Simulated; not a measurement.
# MgZn2Ag4, r2SCAN: a self-consistent calculation at fixed positions

Program: an electronic-structure code (development build), plane waves with its own PAW datasets. The cell is a crystal's, with a point defect. It was generated, and needn't be a real material.

## Input

Lengths are in Å, energies in eV and positions fractional. Keys for the starting density, mixing and convergence are left out.

```yaml
crystal:
  lattice:
    - [-3.275605, -0.049725, 3.285394]
    - [3.323225, 0.055811, 3.333014]
    - [0.105536, 6.577706, 0.006087]
  atoms:
    - { symbol: Mg, position: [0.978674, 0.002992, 0.996851] }
    - { symbol: Zn, position: [0.993252, 0.017833, 0.491099] }
    - { symbol: Zn, position: [0.533927, 0.47627, 0.983769] }
    - { symbol: Ag, position: [0.014802, 0.497461, 0.243772] }
    - { symbol: Ag, position: [0.460855, 0.995802, 0.772431] }
    - { symbol: Ag, position: [0.960422, 0.508093, 0.755891] }
    - { symbol: Ag, position: [0.502312, 0.964269, 0.203806] }
kpoints:
  mp_grid: { grid: [4, 4, 3], shift: [0.0, 0.5, 0.0] }
magnetization:
  spin_polarized: false
scf:
  occupations: { method: cold, width: 0.0231 }
  lower_state_search: "off"
hamiltonian:
  pseudopotentials: { kind: paw }
  xc: r2scan
basis:
  ecutwfc: 500
```

## Result

- Free energy: -38992.4245 eV per cell, -5570.3464 eV per atom (its zero depends on the PAW datasets)
- Energy extrapolated to zero smearing: -38992.4244 eV per cell
- Valence electrons: 110
- k-points at the start of the run: 24
- Spin: not polarised

Electrons near each atom are the smooth valence density's integral over a sphere (radii in Å: Mg 1.40, Zn 1.40, Ag 1.40). The spheres may overlap, only waves up to 11 Å⁻¹ are summed, and the values aren't ionic charges.

| Atom | Electrons |
|---|---|
| Mg 1 | 9.04 |
| Zn 2 | 11.01 |
| Zn 3 | 11.22 |
| Ag 4 | 17.99 |
| Ag 5 | 18.05 |
| Ag 6 | 18.02 |
| Ag 7 | 18.05 |

Long-wave Fourier components of the smooth valence density, as its integral over the cell times exp(-iG·r), in electrons:

| h k l | d, Å | Re | Im |
|---|---|---|---|
| 0 0 1 | 6.575 | 17.7 | 1.23 |
| 0 1 0 | 4.706 | 7.96 | 1.70 |
| 1 0 0 | 4.638 | 8.37 | 2.50 |
| 0 1 1 | 3.871 | -3.96 | 0.04 |
| 1 0 -1 | 3.829 | -14.5 | 4.04 |
| 0 1 -1 | 3.784 | -7.60 | 1.01 |
| 1 0 1 | 3.752 | -17.2 | 0.55 |
| 1 1 0 | 3.309 | -27.8 | -8.42 |
| 1 -1 0 | 3.298 | -28.1 | -2.94 |
| 0 0 2 | 3.288 | -26.1 | -0.59 |
| 1 -1 -1 | 2.986 | -10.8 | -3.31 |
| 1 1 1 | 2.958 | 4.96 | 0.10 |
| 1 1 -1 | 2.954 | -3.58 | -0.95 |
| 1 -1 1 | 2.911 | 11.0 | -2.25 |

This state isn't known to be the ground state.
